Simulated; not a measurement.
# S4GaInCd, PBE: a self-consistent calculation at fixed positions

Program: an electronic-structure code (development build), plane waves with its own PAW datasets. The cell is strained, with displaced atoms. It was generated, and needn't be a real material.

## Input

Lengths are in Å, energies in eV and positions fractional. Keys for the starting density, mixing and convergence are left out.

```yaml
crystal:
  lattice:
    - [3.992147, 0.000397, -0.009809]
    - [-1.99573, 3.391538, -0.039161]
    - [-0.031881, -0.165385, 13.307993]
  atoms:
    - { symbol: S, position: [0.984332, 0.076289, 0.34495] }
    - { symbol: S, position: [0.323537, 0.673601, 0.104237] }
    - { symbol: Ga, position: [0.306627, 0.649299, 0.280092] }
    - { symbol: In, position: [0.416462, 0.735641, 0.811784] }
    - { symbol: Cd, position: [0.98099, 0.015546, 0.538471] }
    - { symbol: S, position: [0.704112, 0.364622, 0.932325] }
    - { symbol: S, position: [0.350363, 0.68346, 0.622276] }
kpoints:
  mp_grid: { grid: [5, 5, 2], shift: [0.0, 0.5, 0.0] }
magnetization:
  spin_polarized: false
scf:
  occupations: { method: fermi_dirac }
  lower_state_search: "off"
hamiltonian:
  pseudopotentials: { kind: paw }
  xc: pbe
basis:
  ecutwfc: 420
```

## Result

- Free energy: -21244.5513 eV per cell, -3034.9359 eV per atom (its zero depends on the PAW datasets)
- Energy extrapolated to zero smearing: -21244.5005 eV per cell
- Valence electrons: 70
- k-points at the start of the run: 26
- Spin: not polarised

Electrons near each atom are the smooth valence density's integral over a sphere (radii in Å: S 1.32, Ga 1.40, In 1.40, Cd 1.40). The spheres may overlap, only waves up to 11 Å⁻¹ are summed, and the values aren't ionic charges.

| Atom | Electrons |
|---|---|
| S 1 | 5.40 |
| S 2 | 5.00 |
| Ga 3 | 12.08 |
| In 4 | 11.31 |
| Cd 5 | 18.76 |
| S 6 | 5.01 |
| S 7 | 5.38 |

Long-wave Fourier components of the smooth valence density, as its integral over the cell times exp(-iG·r), in electrons:

| h k l | d, Å | Re | Im |
|---|---|---|---|
| 0 0 1 | 13.305 | -14.0 | 1.90 |
| 0 0 2 | 6.652 | 0.09 | 2.18 |
| 0 0 3 | 4.435 | -9.23 | 18.2 |
| 1 0 0 | 3.441 | 2.88 | -13.6 |
| 1 -1 0 | 3.440 | 2.96 | 23.2 |
| 0 1 0 | 3.391 | 6.09 | 16.3 |
| 1 0 -1 | 3.345 | -11.9 | 3.92 |
| 1 -1 1 | 3.338 | -14.8 | -2.54 |
| 0 0 4 | 3.326 | 6.40 | -27.2 |
| 1 -1 -1 | 3.324 | -19.4 | -7.49 |
| 1 0 1 | 3.317 | -24.3 | -2.64 |
| 0 1 -1 | 3.306 | -16.3 | -3.27 |
| 0 1 1 | 3.266 | -16.5 | 6.84 |
| 1 0 -2 | 3.078 | 18.0 | 20.4 |

This state isn't known to be the ground state.
